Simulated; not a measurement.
# Na5SeCoO2, HSE06: a self-consistent calculation at fixed positions

Program: an electronic-structure code (development build), plane waves with its own PAW datasets. The cell is a crystal's, with a point defect. It was generated, and needn't be a real material.

## Input

Lengths are in Å, energies in eV and positions fractional. Keys for the starting density, mixing and convergence are left out.

```yaml
crystal:
  lattice:
    - [4.682336, -0.022522, 0.031656]
    - [-0.022522, 4.686087, -0.000997]
    - [0.055464, -0.001747, 8.076868]
  atoms:
    - { symbol: Na, position: [0.000279, 0.013525, 0.492303] }
    - { symbol: Na, position: [0.564317, 0.536569, 0.516939] }
    - { symbol: Na, position: [0.001905, 0.477811, 0.250713] }
    - { symbol: Na, position: [0.490021, 0.045462, 0.262437] }
    - { symbol: Se, position: [0.002628, 0.497779, 0.757846] }
    - { symbol: Na, position: [0.493593, 0.989397, 0.702866] }
    - { symbol: Co, position: [0.995507, 0.013873, 0.995082] }
    - { symbol: O, position: [0.978494, 0.996595, 0.217185] }
    - { symbol: O, position: [0.97173, 0.992895, 0.793196] }
kpoints:
  mp_grid: { grid: [2, 2, 1], shift: [0, 0, 0] }
magnetization:
  spin_polarized: false
scf:
  occupations: { method: fermi_dirac, width: 0.0225 }
hamiltonian:
  pseudopotentials: { kind: paw }
  xc: hse06
basis:
  ecutwfc: 420
```

## Result

The hybrid ran on the mesh above. Its free energy and density were then corrected to a 4×4×3 mesh, by adding the change that a PBE run showed between the two meshes.

- Free energy: -19159.2210 eV per cell, -2128.8023 eV per atom (its zero depends on the PAW datasets)
- Valence electrons: 90
- k-points at the start of the run: 4
- Spin: not polarised

Electrons near each atom are the smooth valence density's integral over a sphere (radii in Å: Na 1.40, Se 1.40, Co 1.39, O 0.95). The spheres may overlap, only waves up to 11 Å⁻¹ are summed, and the values aren't ionic charges.

| Atom | Electrons |
|---|---|
| Na 1 | 8.44 |
| Na 2 | 8.40 |
| Na 3 | 8.36 |
| Na 4 | 8.38 |
| Se 5 | 14.84 |
| Na 6 | 8.29 |
| Co 7 | 17.63 |
| O 8 | 5.69 |
| O 9 | 5.73 |

Long-wave Fourier components of the smooth valence density, as its integral over the cell times exp(-iG·r), in electrons:

| h k l | d, Å | Re | Im |
|---|---|---|---|
| 0 0 1 | 8.076 | -0.32 | 7.15 |
| 0 1 0 | 4.686 | 19.6 | -2.81 |
| 1 0 0 | 4.682 | 32.0 | 4.00 |
| 1 0 1 | 4.075 | 18.8 | 2.84 |
| 0 1 -1 | 4.054 | 16.7 | 4.39 |
| 0 1 1 | 4.053 | 9.32 | -8.65 |
| 0 0 2 | 4.038 | -13.9 | -1.01 |
| 1 0 -1 | 4.027 | 19.8 | -6.68 |
| 1 -1 0 | 3.328 | 4.42 | 1.30 |
| 1 1 0 | 3.296 | 2.93 | -3.67 |
| 1 -1 1 | 3.088 | 1.68 | -1.41 |
| 1 0 2 | 3.079 | 0.13 | 9.41 |
| 1 -1 -1 | 3.066 | 5.15 | 6.34 |
| 1 1 1 | 3.062 | 6.11 | 0.51 |

A later search on this cell and these settings reached a state 32 meV per atom lower, so the state above isn't the ground state.
